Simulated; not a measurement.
# Pd4Hg4, a composed functional: a self-consistent calculation at fixed positions

Program: an electronic-structure code (development build), plane waves with its own PAW datasets. The cell is a known structure type with other elements put in, then strained and with its atoms displaced. It was generated, and needn't be a real material.

## Input

Lengths are in Å, energies in eV and positions fractional. Keys for the starting density, mixing and convergence are left out.

```yaml
crystal:
  lattice:
    - [6.908696, 0.024362, 0.001404]
    - [0.016469, 4.676351, 0.004718]
    - [0.001131, 0.005619, 5.569478]
  atoms:
    - { symbol: Pd, position: [0.050551, 0.245772, 0.631493] }
    - { symbol: Pd, position: [0.454308, 0.760771, 0.102333] }
    - { symbol: Pd, position: [0.52606, 0.24512, 0.871285] }
    - { symbol: Pd, position: [0.943807, 0.741246, 0.371677] }
    - { symbol: Hg, position: [0.169487, 0.295593, 0.156473] }
    - { symbol: Hg, position: [0.317719, 0.722051, 0.613615] }
    - { symbol: Hg, position: [0.690001, 0.242136, 0.346712] }
    - { symbol: Hg, position: [0.836361, 0.78028, 0.839847] }
kpoints:
  mp_grid: { grid: [2, 3, 2], shift: [0, 0, 0] }
magnetization:
  spin_polarized: false
scf:
  occupations: { method: fermi_dirac }
hamiltonian:
  pseudopotentials: { kind: paw }
  xc: { preset: r2scan0, exx: 0.318 }
basis:
  ecutwfc: 500
```

## Result

The hybrid ran on the mesh above. Its free energy and density were then corrected to a 3×4×3 mesh, by adding the change that an r2SCAN run showed between the two meshes.

- Free energy: -83234.8807 eV per cell, -10404.3601 eV per atom (its zero depends on the PAW datasets)
- Valence electrons: 152
- k-points at the start of the run: 8
- Spin: not polarised

Electrons near each atom are the smooth valence density's integral over a sphere (radii in Å: Pd 1.40, Hg 1.40). The spheres may overlap, only waves up to 11 Å⁻¹ are summed, and the values aren't ionic charges.

| Atom | Electrons |
|---|---|
| Pd 1 | 17.22 |
| Pd 2 | 17.20 |
| Pd 3 | 17.20 |
| Pd 4 | 17.24 |
| Hg 5 | 18.50 |
| Hg 6 | 18.49 |
| Hg 7 | 18.48 |
| Hg 8 | 18.50 |

Long-wave Fourier components of the smooth valence density, as its integral over the cell times exp(-iG·r), in electrons:

| h k l | d, Å | Re | Im |
|---|---|---|---|
| 1 0 0 | 6.909 | 3.01 | -1.43 |
| 0 0 1 | 5.569 | -2.17 | -0.48 |
| 0 1 0 | 4.676 | -2.51 | 0.09 |
| 1 0 1 | 4.337 | -21.8 | -0.69 |
| 1 0 -1 | 4.335 | -24.5 | 0.67 |
| 1 1 0 | 3.885 | -2.26 | 8.85 |
| 1 -1 0 | 3.860 | -0.72 | 8.27 |
| 0 1 1 | 3.585 | -5.28 | 2.65 |
| 0 1 -1 | 3.578 | 9.19 | -5.27 |
| 2 0 0 | 3.454 | 10.3 | 5.07 |
| 1 1 1 | 3.189 | -22.2 | 2.94 |
| 1 1 -1 | 3.184 | -17.3 | 0.03 |
| 1 -1 -1 | 3.175 | 14.7 | -6.43 |
| 1 -1 1 | 3.170 | 18.5 | 7.86 |

This state isn't known to be the ground state.
